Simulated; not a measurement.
# F6MgPt, LDA: a self-consistent calculation at fixed positions

Program: an electronic-structure code (development build), plane waves with its own PAW datasets. The cell is a known structure type with other elements put in, at an estimated volume. It was generated, and needn't be a real material.

## Input

Lengths are in Å, energies in eV and positions fractional. Keys for the starting density, mixing and convergence are left out.

```yaml
crystal:
  lattice:
    - [2.505215, 4.339152, 0.0]
    - [-2.505215, 4.339152, 0.0]
    - [0.0, -2.892768, 4.520785]
  atoms:
    - { symbol: F, position: [0.244, 0.624, 0.775] }
    - { symbol: F, position: [0.907, 0.244, 0.775] }
    - { symbol: F, position: [0.624, 0.907, 0.775] }
    - { symbol: F, position: [0.756, 0.376, 0.225] }
    - { symbol: F, position: [0.093, 0.756, 0.225] }
    - { symbol: F, position: [0.376, 0.093, 0.225] }
    - { symbol: Mg, position: [0.5, 0.5, 0.5] }
    - { symbol: Pt, position: [0.0, 0.0, 0.0] }
kpoints:
  mp_grid: { grid: [4, 4, 4], shift: [0.0, 0.0, 0.0] }
magnetization:
  spin_polarized: false
scf:
  occupations: { method: fermi_dirac }
  lower_state_search: "off"
hamiltonian:
  pseudopotentials: { kind: paw }
  xc: lda
basis:
  ecutwfc: 420
```

## Result

- Free energy: -18909.1861 eV per cell, -2363.6483 eV per atom (its zero depends on the PAW datasets)
- Energy extrapolated to zero smearing: -18909.1861 eV per cell
- Valence electrons: 70
- k-points at the start of the run: 14
- Spin: not polarised

Electrons near each atom are the smooth valence density's integral over a sphere (radii in Å: F 0.96, Mg 1.40, Pt 1.40). The spheres may overlap, only waves up to 11 Å⁻¹ are summed, and the values aren't ionic charges.

| Atom | Electrons |
|---|---|
| F 1 | 6.76 |
| F 2 | 6.76 |
| F 3 | 6.76 |
| F 4 | 6.76 |
| F 5 | 6.76 |
| F 6 | 6.76 |
| Mg 7 | 9.30 |
| Pt 8 | 18.45 |

Long-wave Fourier components of the smooth valence density, as its integral over the cell times exp(-iG·r), in electrons:

| h k l | d, Å | Re | Im |
|---|---|---|---|
| 0 0 1 | 4.521 | 11.6 | 0.00 |
| 1 0 0 | 4.133 | 7.26 | 0.00 |
| 0 1 0 | 4.133 | 7.26 | 0.00 |
| 1 1 -1 | 4.133 | 7.26 | 0.00 |
| 1 0 -1 | 3.655 | 23.0 | 0.00 |
| 0 1 -1 | 3.655 | 23.0 | 0.00 |
| 1 1 0 | 3.655 | 23.0 | 0.00 |
| 0 1 1 | 2.672 | 13.8 | 0.00 |
| 1 0 1 | 2.672 | 13.8 | 0.00 |
| 1 1 -2 | 2.672 | 13.8 | 0.00 |
| 2 1 -1 | 2.505 | 1.28 | 0.00 |
| 1 2 -1 | 2.505 | 1.28 | 0.00 |
| 1 -1 0 | 2.505 | 1.28 | 0.00 |
| 0 1 -2 | 2.300 | 0.98 | 0.00 |

This state isn't known to be the ground state.
